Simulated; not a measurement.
# V2Zr2Si2, r2SCAN: a self-consistent calculation at fixed positions

Program: an electronic-structure code (development build), plane waves with its own PAW datasets. The cell matches entry 9008332 of the Crystallography Open Database, at 0.997 times its volume per atom.

## Input

Lengths are in Å, energies in eV and positions fractional. Keys for the starting density, mixing and convergence are left out.

```yaml
crystal:
  lattice:
    - [3.69158872, 0.0, 0.0]
    - [0.0, 3.69158872, 0.0]
    - [0.0, 0.0, 7.20534178]
  atoms:
    - { symbol: V, position: [0.0, 0.0, 0.0] }
    - { symbol: V, position: [0.5, 0.5, 0.0] }
    - { symbol: Zr, position: [0.5, 0.0, 0.64] }
    - { symbol: Zr, position: [0.0, 0.5, 0.36] }
    - { symbol: Si, position: [0.5, 0.0, 0.255] }
    - { symbol: Si, position: [0.0, 0.5, 0.745] }
kpoints:
  mp_grid: { grid: [5, 5, 3], shift: [0.5, 0.5, 0.0] }
magnetization:
  spin_polarized: false
scf:
  occupations: { method: fermi_dirac }
  lower_state_search: "off"
hamiltonian:
  pseudopotentials: { kind: paw }
  xc: r2scan
basis:
  ecutwfc: 500
```

## Result

- Free energy: -15507.1519 eV per cell, -2584.5253 eV per atom (its zero depends on the PAW datasets)
- Energy extrapolated to zero smearing: -15507.0951 eV per cell
- Valence electrons: 58
- k-points at the start of the run: 12
- Spin: not polarised

Electrons near each atom are the smooth valence density's integral over a sphere (radii in Å: V 1.40, Zr 1.40, Si 1.40). The spheres may overlap, only waves up to 11 Å⁻¹ are summed, and the values aren't ionic charges.

| Atom | Electrons |
|---|---|
| V 1 | 12.35 |
| V 2 | 12.35 |
| Zr 3 | 10.09 |
| Zr 4 | 10.09 |
| Si 5 | 3.76 |
| Si 6 | 3.76 |

Long-wave Fourier components of the smooth valence density, as its integral over the cell times exp(-iG·r), in electrons:

| h k l | d, Å | Re | Im |
|---|---|---|---|
| 0 0 1 | 7.205 | 10.3 | 0.00 |
| 0 0 2 | 3.603 | 12.8 | 0.00 |
| 0 1 1 | 3.285 | 0.00 | 7.28 |
| 0 1 -1 | 3.285 | 0.00 | -7.28 |
| 1 0 1 | 3.285 | 0.00 | -7.28 |
| 1 0 -1 | 3.285 | 0.00 | 7.28 |
| 1 1 0 | 2.610 | 3.67 | 0.00 |
| 1 -1 0 | 2.610 | 3.67 | 0.00 |
| 0 1 2 | 2.578 | 0.00 | -9.32 |
| 0 1 -2 | 2.578 | 0.00 | 9.32 |
| 1 0 2 | 2.578 | 0.00 | 9.32 |
| 1 0 -2 | 2.578 | 0.00 | -9.32 |
| 1 1 1 | 2.454 | 19.7 | 0.00 |
| 1 1 -1 | 2.454 | 19.7 | 0.00 |

This state isn't known to be the ground state.
